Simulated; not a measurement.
# Ni4P4, HSE06: a self-consistent calculation at fixed positions

Program: an electronic-structure code (development build), plane waves with its own PAW datasets. The cell is a crystal's, with a point defect. It was generated, and needn't be a real material.

## Input

Lengths are in Å, energies in eV and positions fractional. Keys for the starting density, mixing and convergence are left out.

```yaml
crystal:
  lattice:
    - [5.580381, 0.04227, -0.061224]
    - [0.038322, 5.079883, -0.017228]
    - [-0.035877, -0.011135, 3.286702]
  atoms:
    - { symbol: Ni, position: [0.218761, 0.006402, 0.204453] }
    - { symbol: Ni, position: [0.760445, 0.006235, 0.830048] }
    - { symbol: Ni, position: [0.647554, 0.475114, 0.684349] }
    - { symbol: P, position: [0.308186, 0.534499, 0.262939] }
    - { symbol: P, position: [0.642921, 0.200658, 0.2629] }
    - { symbol: P, position: [0.448185, 0.754497, 0.793386] }
    - { symbol: Ni, position: [0.0769, 0.293126, 0.757536] }
    - { symbol: P, position: [0.916502, 0.714254, 0.294108] }
kpoints:
  mp_grid: { grid: [2, 3, 4], shift: [0, 0, 0] }
magnetization:
  spin_polarized: false
scf:
  occupations: { method: fermi_dirac, width: 0.1258 }
hamiltonian:
  pseudopotentials: { kind: paw }
  xc: hse06
basis:
  ecutwfc: 420
```

## Result

The hybrid ran on the mesh above. Its free energy and density were then corrected to a 3×4×6 mesh, by adding the change that a PBE run showed between the two meshes.

- Free energy: -26371.6715 eV per cell, -3296.4589 eV per atom (its zero depends on the PAW datasets)
- Valence electrons: 92
- k-points at the start of the run: 14
- Spin: not polarised

Electrons near each atom are the smooth valence density's integral over a sphere (radii in Å: Ni 1.38, P 1.39). The spheres may overlap, only waves up to 11 Å⁻¹ are summed, and the values aren't ionic charges.

| Atom | Electrons |
|---|---|
| Ni 1 | 18.09 |
| Ni 2 | 18.92 |
| Ni 3 | 19.10 |
| P 4 | 5.32 |
| P 5 | 6.01 |
| P 6 | 6.17 |
| Ni 7 | 17.92 |
| P 8 | 4.74 |

Long-wave Fourier components of the smooth valence density, as its integral over the cell times exp(-iG·r), in electrons:

| h k l | d, Å | Re | Im |
|---|---|---|---|
| 1 0 0 | 5.579 | 5.13 | 5.89 |
| 0 1 0 | 5.079 | 9.07 | -15.2 |
| 1 1 0 | 3.784 | 6.23 | -17.6 |
| 1 -1 0 | 3.728 | 11.9 | 3.33 |
| 0 0 1 | 3.286 | 5.56 | 22.0 |
| 1 0 -1 | 2.859 | 31.1 | -3.68 |
| 1 0 1 | 2.805 | -22.2 | -0.64 |
| 2 0 0 | 2.789 | -20.9 | -25.2 |
| 0 1 -1 | 2.767 | 1.95 | 15.1 |
| 0 1 1 | 2.751 | 28.6 | -15.2 |
| 0 2 0 | 2.540 | 24.1 | 6.70 |
| 1 1 -1 | 2.506 | -0.56 | 6.18 |
| 1 -1 -1 | 2.477 | 24.1 | 2.43 |
| 2 1 0 | 2.461 | -35.6 | 6.20 |

This state isn't known to be the ground state.
